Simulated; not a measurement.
# Pb2Se2, PBE: a self-consistent calculation at fixed positions

Program: an electronic-structure code (development build), plane waves with its own PAW datasets. The cell is strained, with displaced atoms. It was generated, and needn't be a real material.

## Input

Lengths are in Å, energies in eV and positions fractional. Keys for the starting density, mixing and convergence are left out.

```yaml
crystal:
  lattice:
    - [-3.134397, 6.172032, 3.002249]
    - [3.122986, -0.06074, 3.112318]
    - [3.085939, 3.073633, -0.023692]
  atoms:
    - { symbol: Pb, position: [0.010787, 0.984653, 0.962078] }
    - { symbol: Pb, position: [0.478393, 0.510915, 0.986501] }
    - { symbol: Se, position: [0.238121, 0.749763, 0.544085] }
    - { symbol: Se, position: [0.746893, 0.197978, 0.512456] }
kpoints:
  mp_grid: { grid: [3, 5, 5], shift: [0.5, 0.0, 0.0] }
magnetization:
  spin_polarized: false
scf:
  occupations: { method: fermi_dirac }
  lower_state_search: "off"
hamiltonian:
  pseudopotentials: { kind: paw }
  xc: pbe
basis:
  ecutwfc: 420
```

## Result

- Free energy: -34752.9612 eV per cell, -8688.2403 eV per atom (its zero depends on the PAW datasets)
- Energy extrapolated to zero smearing: -34752.9603 eV per cell
- Valence electrons: 60
- k-points at the start of the run: 38
- Spin: not polarised

Electrons near each atom are the smooth valence density's integral over a sphere (radii in Å: Pb 1.40, Se 1.40). The spheres may overlap, only waves up to 11 Å⁻¹ are summed, and the values aren't ionic charges.

| Atom | Electrons |
|---|---|
| Pb 1 | 11.89 |
| Pb 2 | 11.85 |
| Se 3 | 15.03 |
| Se 4 | 14.92 |

Long-wave Fourier components of the smooth valence density, as its integral over the cell times exp(-iG·r), in electrons:

| h k l | d, Å | Re | Im |
|---|---|---|---|
| 1 0 0 | 7.106 | 0.90 | -2.37 |
| 0 1 0 | 3.776 | 3.96 | 2.13 |
| 1 0 1 | 3.742 | 1.85 | -0.67 |
| 0 1 1 | 3.732 | -6.89 | 2.85 |
| 1 -1 0 | 3.638 | -6.42 | 3.14 |
| 0 0 1 | 3.581 | -6.49 | 7.04 |
| 2 0 0 | 3.553 | -7.00 | -1.11 |
| 1 1 1 | 3.544 | -6.46 | 2.80 |
| 1 -1 -1 | 3.107 | 36.1 | -0.74 |
| 1 1 0 | 3.096 | 36.9 | 5.39 |
| 2 0 1 | 3.094 | 37.0 | 1.55 |
| 2 -1 0 | 2.880 | -4.35 | -3.68 |
| 1 0 -1 | 2.838 | -2.90 | -3.07 |
| 2 1 1 | 2.806 | 4.42 | -0.26 |

This state isn't known to be the ground state.
